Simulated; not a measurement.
# Mn4Sb4S8Br4, PBEsol: a self-consistent calculation at fixed positions

Program: an electronic-structure code (development build), plane waves with its own PAW datasets. The cell is strained, with displaced atoms. It was generated, and needn't be a real material.

## Input

Lengths are in Å, energies in eV and positions fractional. Keys for the starting density, mixing and convergence are left out.

```yaml
crystal:
  lattice:
    - [0.007016, 7.810785, -0.103486]
    - [6.235779, -1.946926, -0.074465]
    - [0.316519, 0.128922, -9.317085]
  atoms:
    - { symbol: Mn, position: [0.969052, 0.954204, 0.527972] }
    - { symbol: Mn, position: [0.501194, 0.970514, 0.472434] }
    - { symbol: Sb, position: [0.171309, 0.607597, 0.820424] }
    - { symbol: Sb, position: [0.67559, 0.570542, 0.792931] }
    - { symbol: Sb, position: [0.347729, 0.402765, 0.206644] }
    - { symbol: Sb, position: [0.816282, 0.442921, 0.17989] }
    - { symbol: S, position: [0.442657, 0.877003, 0.762718] }
    - { symbol: S, position: [0.982956, 0.86079, 0.771489] }
    - { symbol: S, position: [0.015757, 0.106266, 0.27699] }
    - { symbol: S, position: [0.509551, 0.16685, 0.242288] }
    - { symbol: Br, position: [0.164539, 0.690889, 0.45894] }
    - { symbol: Br, position: [0.701819, 0.797867, 0.415796] }
    - { symbol: Br, position: [0.321091, 0.297255, 0.559793] }
    - { symbol: Br, position: [0.793269, 0.282499, 0.587041] }
    - { symbol: S, position: [0.202221, 0.749739, 0.061195] }
    - { symbol: S, position: [0.711202, 0.7198, 0.06418] }
    - { symbol: S, position: [0.321291, 0.243025, 0.956085] }
    - { symbol: S, position: [0.805886, 0.273051, 0.967467] }
    - { symbol: Mn, position: [0.025959, 0.019308, 0.004498] }
    - { symbol: Mn, position: [0.513531, 0.006592, 0.968792] }
kpoints:
  mp_grid: { grid: [3, 3, 2], shift: [0.0, 0.0, 0.0] }
magnetization:
  spin_polarized: false
scf:
  occupations: { method: methfessel_paxton, width: 0.1702 }
  lower_state_search: "off"
hamiltonian:
  pseudopotentials: { kind: paw }
  xc: pbesol
basis:
  ecutwfc: 420
```

## Result

- Free energy: -59130.8420 eV per cell, -2956.5421 eV per atom (its zero depends on the PAW datasets)
- Energy extrapolated to zero smearing: -59130.8433 eV per cell
- Valence electrons: 196
- k-points at the start of the run: 10
- Spin: not polarised

Electrons near each atom are the smooth valence density's integral over a sphere (radii in Å: Mn 1.40, Sb 1.40, S 1.32, Br 1.40). The spheres may overlap, only waves up to 11 Å⁻¹ are summed, and the values aren't ionic charges.

| Atom | Electrons |
|---|---|
| Mn 1 | 14.32 |
| Mn 2 | 14.25 |
| Sb 3 | 13.10 |
| Sb 4 | 12.81 |
| Sb 5 | 13.05 |
| Sb 6 | 13.15 |
| S 7 | 5.43 |
| S 8 | 5.37 |
| S 9 | 5.14 |
| S 10 | 5.44 |
| Br 11 | 5.98 |
| Br 12 | 6.23 |
| Br 13 | 5.97 |
| Br 14 | 5.98 |
| S 15 | 5.25 |
| S 16 | 5.28 |
| S 17 | 5.27 |
| S 18 | 5.39 |
| Mn 19 | 14.25 |
| Mn 20 | 14.48 |

Long-wave Fourier components of the smooth valence density, as its integral over the cell times exp(-iG·r), in electrons:

| h k l | d, Å | Re | Im |
|---|---|---|---|
| 0 0 1 | 9.308 | 17.8 | 1.63 |
| 1 0 0 | 7.453 | -1.90 | 2.78 |
| 0 1 0 | 6.231 | 17.6 | 5.24 |
| 1 0 1 | 5.937 | 1.22 | 1.03 |
| 1 0 -1 | 5.705 | -0.44 | -6.65 |
| 1 -1 0 | 5.688 | 0.77 | -9.58 |
| 0 1 1 | 5.302 | -33.9 | -4.44 |
| 0 1 -1 | 5.062 | 10.0 | -8.52 |
| 1 -1 -1 | 4.885 | -3.49 | -1.71 |
| 1 -1 1 | 4.822 | -1.92 | -14.0 |
| 0 0 2 | 4.654 | 22.9 | 3.71 |
| 1 1 0 | 4.203 | 0.67 | 5.60 |
| 1 0 2 | 4.022 | 10.2 | -10.7 |
| 1 1 1 | 3.914 | 3.37 | -4.35 |

This state isn't known to be the ground state.
